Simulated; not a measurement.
# MnBi2Te4, PBE: a self-consistent calculation at fixed positions

Program: an electronic-structure code (development build), plane waves with its own PAW datasets. The cell is strained, with displaced atoms. It was generated, and needn't be a real material.

## Input

Lengths are in Å, energies in eV and positions fractional. Keys for the starting density, mixing and convergence are left out.

```yaml
crystal:
  lattice:
    - [2.197882, 3.84463, -0.005037]
    - [-2.062679, 3.766571, 0.08497]
    - [-0.32829, -2.391849, 13.29288]
  atoms:
    - { symbol: Mn, position: [0.990576, 0.023612, 0.007162] }
    - { symbol: Bi, position: [0.426513, 0.422289, 0.263398] }
    - { symbol: Bi, position: [0.601253, 0.623875, 0.718555] }
    - { symbol: Te, position: [0.106486, 0.142354, 0.395272] }
    - { symbol: Te, position: [0.870769, 0.804741, 0.5939] }
    - { symbol: Te, position: [0.291365, 0.285054, 0.884039] }
    - { symbol: Te, position: [0.71762, 0.688355, 0.125222] }
kpoints:
  mp_grid: { grid: [5, 5, 2], shift: [0.0, 0.5, 0.0] }
magnetization:
  spin_polarized: false
scf:
  occupations: { method: fermi_dirac }
  lower_state_search: "off"
hamiltonian:
  pseudopotentials: { kind: paw }
  xc: pbe
basis:
  ecutwfc: 420
```

## Result

- Free energy: -56609.8620 eV per cell, -8087.1231 eV per atom (its zero depends on the PAW datasets)
- Energy extrapolated to zero smearing: -56609.6969 eV per cell
- Valence electrons: 109
- k-points at the start of the run: 26
- Spin: not polarised

Electrons near each atom are the smooth valence density's integral over a sphere (radii in Å: Mn 1.40, Bi 1.40, Te 1.40). The spheres may overlap, only waves up to 11 Å⁻¹ are summed, and the values aren't ionic charges.

| Atom | Electrons |
|---|---|
| Mn 1 | 13.97 |
| Bi 2 | 12.74 |
| Bi 3 | 12.80 |
| Te 4 | 14.06 |
| Te 5 | 14.14 |
| Te 6 | 14.02 |
| Te 7 | 14.10 |

Long-wave Fourier components of the smooth valence density, as its integral over the cell times exp(-iG·r), in electrons:

| h k l | d, Å | Re | Im |
|---|---|---|---|
| 0 0 1 | 13.308 | 7.99 | -2.39 |
| 0 0 2 | 6.654 | -0.25 | -3.47 |
| 0 0 3 | 4.436 | 12.5 | 1.94 |
| 1 1 -1 | 3.778 | 4.14 | 7.63 |
| 1 1 0 | 3.751 | -5.28 | -4.99 |
| 1 0 0 | 3.747 | 6.57 | 3.43 |
| 1 0 -1 | 3.726 | 0.63 | -0.70 |
| 0 1 0 | 3.658 | 0.38 | 1.66 |
| 0 1 -1 | 3.567 | 7.77 | -5.54 |
| 1 1 -2 | 3.527 | -1.72 | -1.84 |
| 1 0 1 | 3.499 | -6.26 | -2.46 |
| 0 1 1 | 3.488 | -6.99 | -4.74 |
| 1 1 1 | 3.464 | -1.88 | -6.97 |
| 1 0 -2 | 3.448 | -6.24 | -1.39 |

This state isn't known to be the ground state.
